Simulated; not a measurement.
# CaF6Pd, r2SCAN: a self-consistent calculation at fixed positions

Program: an electronic-structure code (development build), plane waves with its own PAW datasets. The cell is strained, with displaced atoms. It was generated, and needn't be a real material.

## Input

Lengths are in Å, energies in eV and positions fractional. Keys for the starting density, mixing and convergence are left out.

```yaml
crystal:
  lattice:
    - [2.654025, 4.677059, -0.04476]
    - [-2.674324, 4.688778, -0.027114]
    - [-2.684093, 1.527945, 5.01661]
  atoms:
    - { symbol: Ca, position: [0.545348, 0.981857, 0.520201] }
    - { symbol: F, position: [0.250647, 0.832608, 0.800646] }
    - { symbol: F, position: [0.912949, 0.446102, 0.781514] }
    - { symbol: F, position: [0.659618, 0.114613, 0.772746] }
    - { symbol: F, position: [0.751497, 0.180012, 0.177228] }
    - { symbol: F, position: [0.085918, 0.544403, 0.226298] }
    - { symbol: F, position: [0.341431, 0.918876, 0.208517] }
    - { symbol: Pd, position: [0.000311, 0.020079, 0.99131] }
kpoints:
  mp_grid: { grid: [4, 5, 4], shift: [0.5, 0.0, 0.5] }
magnetization:
  spin_polarized: false
scf:
  occupations: { method: fermi_dirac }
  lower_state_search: "off"
hamiltonian:
  pseudopotentials: { kind: paw }
  xc: r2scan
basis:
  ecutwfc: 500
```

## Result

- Free energy: -13668.0998 eV per cell, -1708.5125 eV per atom (its zero depends on the PAW datasets)
- Energy extrapolated to zero smearing: -13668.0998 eV per cell
- Valence electrons: 70
- k-points at the start of the run: 40
- Spin: not polarised

Electrons near each atom are the smooth valence density's integral over a sphere (radii in Å: Ca 1.40, F 0.96, Pd 1.40). The spheres may overlap, only waves up to 11 Å⁻¹ are summed, and the values aren't ionic charges.

| Atom | Electrons |
|---|---|
| Ca 1 | 8.45 |
| F 2 | 6.71 |
| F 3 | 6.77 |
| F 4 | 6.75 |
| F 5 | 6.75 |
| F 6 | 6.65 |
| F 7 | 6.72 |
| Pd 8 | 18.11 |

Long-wave Fourier components of the smooth valence density, as its integral over the cell times exp(-iG·r), in electrons:

| h k l | d, Å | Re | Im |
|---|---|---|---|
| 0 0 1 | 5.019 | 17.0 | 2.15 |
| 1 1 0 | 4.491 | 10.4 | -1.42 |
| 0 1 1 | 4.432 | 9.60 | -1.50 |
| 1 0 0 | 4.402 | 11.2 | 1.98 |
| 1 0 -1 | 3.963 | 25.4 | -1.23 |
| 0 1 0 | 3.953 | 23.8 | -2.52 |
| 1 1 1 | 3.949 | 24.8 | -2.02 |
| 1 1 -1 | 2.956 | 16.8 | -4.48 |
| 0 1 2 | 2.921 | 11.3 | -2.26 |
| 1 0 1 | 2.900 | 11.9 | -1.48 |
| 1 2 1 | 2.699 | -2.29 | -2.24 |
| 2 1 0 | 2.688 | -0.40 | -2.45 |
| 1 -1 -1 | 2.664 | 5.14 | -0.27 |
| 1 0 -2 | 2.539 | -0.16 | -1.28 |

This state isn't known to be the ground state.
